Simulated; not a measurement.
# Ge2Ti2Y2, PBE: a self-consistent calculation at fixed positions

Program: an electronic-structure code (development build), plane waves with its own PAW datasets. The cell is a slab in vacuum. It was generated, and needn't be a real material.

## Input

Lengths are in Å, energies in eV and positions fractional. Keys for the starting density, mixing and convergence are left out.

```yaml
crystal:
  lattice:
    - [8.058565, 0.0, 0.0]
    - [-1.250851, 4.074789, 0.0]
    - [0.0, 0.0, 13.408725]
  atoms:
    - { symbol: Ge, position: [0.839258, 0.915765, 0.269511] }
    - { symbol: Ge, position: [0.364785, 0.206904, 0.194118] }
    - { symbol: Ti, position: [0.11944, 0.602852, 0.23088] }
    - { symbol: Ti, position: [0.056736, 0.043975, 0.073161] }
    - { symbol: "Y", position: [0.355827, 0.654794, 0.046562] }
    - { symbol: "Y", position: [0.720344, 0.385604, 0.135233] }
kpoints:
  mp_grid: { grid: [3, 5, 1], shift: [0.0, 0.0, 0.0] }
magnetization:
  spin_polarized: false
scf:
  occupations: { method: fermi_dirac }
  lower_state_search: "off"
hamiltonian:
  pseudopotentials: { kind: paw }
  xc: pbe
basis:
  ecutwfc: 420
```

## Result

- Free energy: -21283.0150 eV per cell, -3547.1692 eV per atom (its zero depends on the PAW datasets)
- Energy extrapolated to zero smearing: -21282.8258 eV per cell
- Valence electrons: 74
- k-points at the start of the run: 8
- Spin: not polarised

Electrons near each atom are the smooth valence density's integral over a sphere (radii in Å: Ge 1.40, Ti 1.40, Y 1.40). The spheres may overlap, only waves up to 11 Å⁻¹ are summed, and the values aren't ionic charges.

| Atom | Electrons |
|---|---|
| Ge 1 | 12.71 |
| Ge 2 | 12.96 |
| Ti 3 | 10.54 |
| Ti 4 | 10.57 |
| Y 5 | 8.90 |
| Y 6 | 8.82 |

Long-wave Fourier components of the smooth valence density, as the integral over the cell of the density times exp(-iG·r), in electrons:

| h k l | d, Å | Re | Im |
|---|---|---|---|
| 0 0 1 | 13.409 | 31.7 | -54.1 |
| 1 0 0 | 7.704 | 8.96 | -8.07 |
| 0 0 2 | 6.704 | -19.8 | -30.6 |
| 1 0 1 | 6.680 | -2.73 | -17.9 |
| 1 0 -1 | 6.680 | 2.19 | -1.93 |
| 1 0 2 | 5.057 | -14.1 | -3.08 |
| 1 0 -2 | 5.057 | 3.17 | -6.85 |
| 0 0 3 | 4.470 | -9.41 | 5.96 |
| 1 -1 0 | 4.139 | 10.5 | -3.49 |
| 0 1 0 | 4.075 | 5.00 | -1.19 |
| 1 -1 1 | 3.955 | -2.33 | -9.62 |
| 1 -1 -1 | 3.955 | 8.81 | 5.63 |
| 0 1 1 | 3.899 | -2.66 | -7.61 |
| 0 1 -1 | 3.899 | 1.42 | 0.81 |

This state isn't known to be the ground state.
